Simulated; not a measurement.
# Mg2In3S8, PBE: a self-consistent calculation at fixed positions

Program: an electronic-structure code (development build), plane waves with its own PAW datasets. The cell is a crystal's, with a point defect. It was generated, and needn't be a real material.

## Input

Lengths are in Å, energies in eV and positions fractional. Keys for the starting density, mixing and convergence are left out.

```yaml
crystal:
  lattice:
    - [0.000881, 5.41587, 5.355442]
    - [5.489841, -0.065414, 5.421737]
    - [5.429519, 5.421843, -0.005092]
  atoms:
    - { symbol: Mg, position: [0.962368, 0.975565, 0.049818] }
    - { symbol: Mg, position: [0.251434, 0.228561, 0.287105] }
    - { symbol: In, position: [0.637664, 0.568553, 0.615861] }
    - { symbol: In, position: [0.640928, 0.631393, 0.122] }
    - { symbol: In, position: [0.552638, 0.123996, 0.674496] }
    - { symbol: S, position: [0.375393, 0.349719, 0.413366] }
    - { symbol: S, position: [0.349485, 0.864781, 0.912541] }
    - { symbol: S, position: [0.38202, 0.410209, 0.854853] }
    - { symbol: S, position: [0.844014, 0.43378, 0.842369] }
    - { symbol: S, position: [0.849602, 0.336975, 0.421681] }
    - { symbol: S, position: [0.825814, 0.925906, 0.841406] }
    - { symbol: S, position: [0.394902, 0.830251, 0.361277] }
    - { symbol: S, position: [0.871831, 0.94476, 0.359434] }
kpoints:
  mp_grid: { grid: [3, 3, 3], shift: [0.5, 0.0, 0.5] }
magnetization:
  spin_polarized: false
scf:
  occupations: { method: fermi_dirac }
hamiltonian:
  pseudopotentials: { kind: paw }
  xc: pbe
total_charge: -2
basis:
  ecutwfc: 420
```

## Result

- Free energy: -27851.6572 eV per cell, -2142.4352 eV per atom (its zero depends on the PAW datasets)
- Energy extrapolated to zero smearing: -27851.5450 eV per cell
- Valence electrons: 109
- k-points at the start of the run: 14
- Spin: not polarised

Electrons near each atom are the smooth valence density's integral over a sphere (radii in Å: Mg 1.40, In 1.40, S 1.32). The spheres may overlap, only waves up to 11 Å⁻¹ are summed, and the values aren't ionic charges.

| Atom | Electrons |
|---|---|
| Mg 1 | 9.42 |
| Mg 2 | 9.02 |
| In 3 | 11.73 |
| In 4 | 11.43 |
| In 5 | 11.59 |
| S 6 | 5.39 |
| S 7 | 5.40 |
| S 8 | 5.47 |
| S 9 | 5.31 |
| S 10 | 5.47 |
| S 11 | 5.39 |
| S 12 | 5.36 |
| S 13 | 5.39 |

Long-wave Fourier components of the smooth valence density, as its integral over the cell times exp(-iG·r), in electrons:

| h k l | d, Å | Re | Im |
|---|---|---|---|
| 0 1 0 | 6.348 | 0.86 | -3.31 |
| 0 0 1 | 6.255 | -1.28 | 0.57 |
| 1 1 1 | 6.247 | -3.37 | 0.72 |
| 1 0 0 | 6.245 | -18.8 | 16.1 |
| 0 1 1 | 5.459 | 8.49 | 10.8 |
| 1 0 1 | 5.451 | -0.53 | -10.1 |
| 1 1 0 | 5.391 | 1.47 | -8.75 |
| 1 -1 0 | 3.878 | 24.1 | -5.42 |
| 0 1 -1 | 3.858 | 5.33 | 13.8 |
| 1 2 1 | 3.857 | 7.76 | -9.63 |
| 1 1 2 | 3.837 | 6.47 | -7.43 |
| 1 0 -1 | 3.814 | 20.8 | 10.1 |
| 2 1 1 | 3.808 | 22.5 | -1.27 |
| 0 2 1 | 3.312 | 11.3 | 17.6 |

This state isn't known to be the ground state.
